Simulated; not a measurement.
# Gd2Cr2O8Li2Co2F8, a composed functional +U: a self-consistent calculation at fixed positions

Program: an electronic-structure code (development build), plane waves with its own PAW datasets. The cell is a stack of two films. It was generated, and needn't be a real material.

## Input

Lengths are in Å, energies in eV and positions fractional. Keys for the starting density, mixing and convergence are left out.

```yaml
crystal:
  lattice:
    - [6.59132, -0.001392, 0.005628]
    - [-1.677539, 5.444398, 0.001163]
    - [0.007436, 0.004152, 8.708309]
  atoms:
    - { symbol: Gd, position: [0.817944, 0.791102, 0.326322], spin: 7.0 }
    - { symbol: Gd, position: [0.238474, 0.406535, 0.205732], spin: 7.0 }
    - { symbol: Cr, position: [0.61052, 0.01336, 0.057345], spin: 3.0 }
    - { symbol: Cr, position: [0.445058, 0.180272, 0.466114], spin: 3.0 }
    - { symbol: O, position: [0.438152, 0.19918, 0.083855], spin: 0.0 }
    - { symbol: O, position: [0.176634, 0.079053, 0.372105], spin: 0.0 }
    - { symbol: O, position: [0.037385, 0.553245, 0.395125], spin: 0.0 }
    - { symbol: O, position: [0.547548, 0.446821, 0.374345], spin: 0.0 }
    - { symbol: O, position: [0.617868, 0.01988, 0.445871], spin: 0.0 }
    - { symbol: O, position: [0.510309, 0.768604, 0.16015], spin: 0.0 }
    - { symbol: O, position: [0.966288, 0.615124, 0.106539], spin: 0.0 }
    - { symbol: O, position: [0.862548, 0.115601, 0.154223], spin: 0.0 }
    - { symbol: Li, position: [0.27465, 0.046533, 0.847678], spin: 0.0 }
    - { symbol: Li, position: [0.785413, 0.058473, 0.843946], spin: 0.0 }
    - { symbol: Co, position: [0.507383, 0.657157, 0.64876], spin: 3.0 }
    - { symbol: Co, position: [0.012322, 0.651712, 0.63533], spin: 3.0 }
    - { symbol: F, position: [0.957267, 0.411932, 0.832086], spin: 0.0 }
    - { symbol: F, position: [0.28515, 0.795771, 0.699591], spin: 0.0 }
    - { symbol: F, position: [0.589504, 0.704314, 0.863524], spin: 0.0 }
    - { symbol: F, position: [0.729701, 0.528826, 0.58927], spin: 0.0 }
    - { symbol: F, position: [0.973109, 0.911776, 0.764513], spin: 0.0 }
    - { symbol: F, position: [0.355692, 0.298143, 0.675668], spin: 0.0 }
    - { symbol: F, position: [0.557018, 0.19403, 0.922365], spin: 0.0 }
    - { symbol: F, position: [0.665267, 0.997595, 0.62193], spin: 0.0 }
kpoints:
  mp_grid: { grid: [3, 4, 2], shift: [0.5, 0.0, 0.5] }
magnetization:
  spin_polarized: true
scf:
  occupations: { method: fermi_dirac }
hamiltonian:
  pseudopotentials: { kind: paw }
  xc: { exchange: pbe, correlation: vwn5 }
  hubbard:
    projectors: all-electron-ortho-atomic
    sites:
      - { species: Co, l: d, u_eff: 2.48 }
      - { species: Cr, l: d, u_eff: 2.29 }
      - { species: Gd, l: f, u_eff: 2.9 }
basis:
  ecutwfc: 420
```

## Result

- Free energy: -47484.7820 eV per cell, -1978.5326 eV per atom (its zero depends on the PAW datasets)
- Energy extrapolated to zero smearing: -47484.7048 eV per cell
- Valence electrons: 208
- k-points at the start of the run: 12
- Spin: collinear

Electrons near each atom are the smooth valence density's integral over a sphere (radii in Å: Gd 1.40, Cr 1.40, O 0.95, Li 1.40, Co 1.39, F 0.96). The spheres may overlap, only waves up to 11 Å⁻¹ are summed, and the values aren't ionic charges. The spin moments are the program's own, from other spheres that don't overlap.

| Atom | Electrons | Spin moment, μB |
|---|---|---|
| Gd 1 | 15.70 | 6.82 |
| Gd 2 | 15.65 | 6.82 |
| Cr 3 | 15.97 | 1.31 |
| Cr 4 | 15.01 | 1.23 |
| O 5 | 5.69 | -0.52 |
| O 6 | 5.66 | -0.06 |
| O 7 | 5.55 | -0.34 |
| O 8 | 5.81 | -0.02 |
| O 9 | 5.78 | -0.29 |
| O 10 | 5.83 | -0.01 |
| O 11 | 5.33 | -1.05 |
| O 12 | 5.66 | -0.09 |
| Li 13 | 3.25 | 0.00 |
| Li 14 | 3.80 | 0.01 |
| Co 15 | 16.92 | 2.46 |
| Co 16 | 16.86 | 2.29 |
| F 17 | 6.67 | 0.00 |
| F 18 | 6.82 | 0.07 |
| F 19 | 6.72 | 0.08 |
| F 20 | 6.83 | 0.06 |
| F 21 | 6.76 | 0.05 |
| F 22 | 6.73 | 0.04 |
| F 23 | 6.89 | -0.22 |
| F 24 | 6.78 | -0.16 |

Long-wave Fourier components of the smooth valence density, as its integral over the cell times exp(-iG·r), in electrons:

| h k l | d, Å | Re | Im |
|---|---|---|---|
| 0 0 1 | 8.708 | -24.4 | 3.79 |
| 1 0 0 | 6.299 | -25.0 | 14.2 |
| 0 1 0 | 5.444 | -1.66 | 16.0 |
| 1 0 1 | 5.108 | -2.12 | -0.05 |
| 1 0 -1 | 5.099 | 1.18 | 6.15 |
| 1 -1 0 | 4.894 | 4.02 | -1.58 |
| 0 1 1 | 4.618 | -6.22 | -21.7 |
| 0 1 -1 | 4.614 | 33.4 | -10.2 |
| 0 0 2 | 4.354 | -16.5 | -25.3 |
| 1 -1 1 | 4.267 | -4.50 | 9.20 |
| 1 -1 -1 | 4.265 | -23.0 | 35.8 |
| 1 1 0 | 3.624 | -39.6 | 35.4 |
| 1 0 2 | 3.585 | -33.8 | 23.8 |
| 1 0 -2 | 3.579 | -18.2 | 5.80 |

A later search on this cell and these settings reached a state 2.6 meV per atom lower, so the state above isn't the ground state.
